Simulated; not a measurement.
# Br6SnK2, r2SCAN: a self-consistent calculation at fixed positions

Program: an electronic-structure code (development build), plane waves with its own PAW datasets. The cell is a known structure type with other elements put in, at an estimated volume. It was generated, and needn't be a real material.

## Input

Lengths are in Å, energies in eV and positions fractional. Keys for the starting density, mixing and convergence are left out.

```yaml
crystal:
  lattice:
    - [0.0, 5.280717, 5.280717]
    - [5.280717, 0.0, 5.280717]
    - [5.280717, 5.280717, 0.0]
  atoms:
    - { symbol: Br, position: [0.74535, 0.25465, 0.25465] }
    - { symbol: Br, position: [0.25465, 0.74535, 0.25465] }
    - { symbol: Br, position: [0.25465, 0.74535, 0.74535] }
    - { symbol: Br, position: [0.74535, 0.25465, 0.74535] }
    - { symbol: Br, position: [0.25465, 0.25465, 0.74535] }
    - { symbol: Br, position: [0.74535, 0.74535, 0.25465] }
    - { symbol: Sn, position: [0.5, 0.5, 0.5] }
    - { symbol: K, position: [0.25, 0.25, 0.25] }
    - { symbol: K, position: [0.75, 0.75, 0.75] }
kpoints:
  mp_grid: { grid: [3, 3, 3], shift: [0.0, 0.0, 0.0] }
magnetization:
  spin_polarized: false
scf:
  occupations: { method: fermi_dirac }
  lower_state_search: "off"
hamiltonian:
  pseudopotentials: { kind: paw }
  xc: r2scan
basis:
  ecutwfc: 500
```

## Result

- Free energy: -25892.8715 eV per cell, -2876.9857 eV per atom (its zero depends on the PAW datasets)
- Energy extrapolated to zero smearing: -25892.8714 eV per cell
- Valence electrons: 74
- k-points at the start of the run: 4
- Spin: not polarised

Electrons near each atom are the smooth valence density's integral over a sphere (radii in Å: Br 1.40, Sn 1.40, K 1.40). The spheres may overlap, only waves up to 11 Å⁻¹ are summed, and the values aren't ionic charges.

| Atom | Electrons |
|---|---|
| Br 1 | 6.12 |
| Br 2 | 6.12 |
| Br 3 | 6.12 |
| Br 4 | 6.12 |
| Br 5 | 6.12 |
| Br 6 | 6.12 |
| Sn 7 | 12.19 |
| K 8 | 7.77 |
| K 9 | 7.77 |

Long-wave Fourier components of the smooth valence density, as its integral over the cell times exp(-iG·r), in electrons:

| h k l | d, Å | Re | Im |
|---|---|---|---|
| 0 0 1 | 6.098 | -12.8 | 0.00 |
| 0 1 0 | 6.098 | -12.8 | 0.00 |
| 1 0 0 | 6.098 | -12.8 | 0.00 |
| 1 1 1 | 6.098 | -12.8 | 0.00 |
| 0 1 1 | 5.281 | 7.68 | 0.00 |
| 1 0 1 | 5.281 | 7.68 | 0.00 |
| 1 1 0 | 5.281 | 7.68 | 0.00 |
| 0 1 -1 | 3.734 | 13.1 | 0.00 |
| 1 0 -1 | 3.734 | 13.1 | 0.00 |
| 1 1 2 | 3.734 | 13.1 | 0.00 |
| 1 2 1 | 3.734 | 13.1 | 0.00 |
| 1 -1 0 | 3.734 | 13.1 | 0.00 |
| 2 1 1 | 3.734 | 13.1 | 0.00 |
| 0 1 2 | 3.184 | -8.24 | 0.00 |

This state isn't known to be the ground state.
